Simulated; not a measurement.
# LaNi9Mg2, a composed functional: a self-consistent calculation at fixed positions

Program: an electronic-structure code (development build), plane waves with its own PAW datasets. The cell is strained, with displaced atoms. It was generated, and needn't be a real material.

## Input

Lengths are in Å, energies in eV and positions fractional. Keys for the starting density, mixing and convergence are left out.

```yaml
crystal:
  lattice:
    - [4.842153, 0.053973, -0.002627]
    - [-2.374335, 4.15013, 0.081407]
    - [-0.035407, -2.635269, 7.890003]
  atoms:
    - { symbol: La, position: [0.975046, 0.970728, 0.007747] }
    - { symbol: Ni, position: [0.491937, 0.99263, 0.498735] }
    - { symbol: Ni, position: [0.639005, 0.309425, 0.991145] }
    - { symbol: Ni, position: [0.330245, 0.670521, 0.997053] }
    - { symbol: Ni, position: [0.572712, 0.645963, 0.242727] }
    - { symbol: Ni, position: [0.553862, 0.132455, 0.263059] }
    - { symbol: Ni, position: [0.10482, 0.663759, 0.244917] }
    - { symbol: Ni, position: [0.41357, 0.343355, 0.745856] }
    - { symbol: Ni, position: [0.912782, 0.32572, 0.754813] }
    - { symbol: Ni, position: [0.381518, 0.795327, 0.738208] }
    - { symbol: Mg, position: [0.157926, 0.290641, 0.418897] }
    - { symbol: Mg, position: [0.873448, 0.694293, 0.574933] }
kpoints:
  mp_grid: { grid: [4, 5, 3], shift: [0.0, 0.5, 0.5] }
magnetization:
  spin_polarized: false
scf:
  occupations: { method: gaussian, width: 0.08 }
  lower_state_search: "off"
hamiltonian:
  pseudopotentials: { kind: paw }
  xc: { exchange: { slater: 0.16, pbe: 0.84 }, correlation: pbe }
basis:
  ecutwfc: 420
```

## Result

- Free energy: -62468.5866 eV per cell, -5205.7156 eV per atom (its zero depends on the PAW datasets)
- Energy extrapolated to zero smearing: -62468.5597 eV per cell
- Valence electrons: 193
- k-points at the start of the run: 31
- Spin: not polarised

Electrons near each atom are the smooth valence density's integral over a sphere (radii in Å: La 1.40, Ni 1.38, Mg 1.40). The spheres may overlap, only waves up to 11 Å⁻¹ are summed, and the values aren't ionic charges.

| Atom | Electrons |
|---|---|
| La 1 | 8.48 |
| Ni 2 | 17.90 |
| Ni 3 | 17.93 |
| Ni 4 | 18.05 |
| Ni 5 | 17.94 |
| Ni 6 | 18.08 |
| Ni 7 | 17.99 |
| Ni 8 | 17.93 |
| Ni 9 | 17.90 |
| Ni 10 | 17.99 |
| Mg 11 | 9.10 |
| Mg 12 | 9.08 |

Long-wave Fourier components of the smooth valence density, as its integral over the cell times exp(-iG·r), in electrons:

| h k l | d, Å | Re | Im |
|---|---|---|---|
| 0 0 1 | 7.939 | 8.77 | 0.39 |
| 1 0 0 | 4.177 | -44.1 | -10.4 |
| 1 -1 0 | 4.101 | -42.4 | 1.25 |
| 0 1 -1 | 4.085 | -38.9 | 5.84 |
| 0 1 0 | 3.987 | -14.5 | 3.05 |
| 0 0 2 | 3.970 | -30.3 | 0.26 |
| 1 0 -1 | 3.963 | -8.73 | -2.68 |
| 1 -1 1 | 3.893 | -9.08 | 1.09 |
| 1 0 1 | 3.477 | 3.40 | 5.57 |
| 1 -1 -1 | 3.436 | 6.99 | 1.25 |
| 0 1 -2 | 3.358 | 2.88 | -2.57 |
| 0 1 1 | 3.200 | -1.77 | -4.73 |
| 1 0 -2 | 3.135 | -1.37 | 6.84 |
| 1 -1 2 | 3.097 | -2.97 | -6.55 |

This state isn't known to be the ground state.
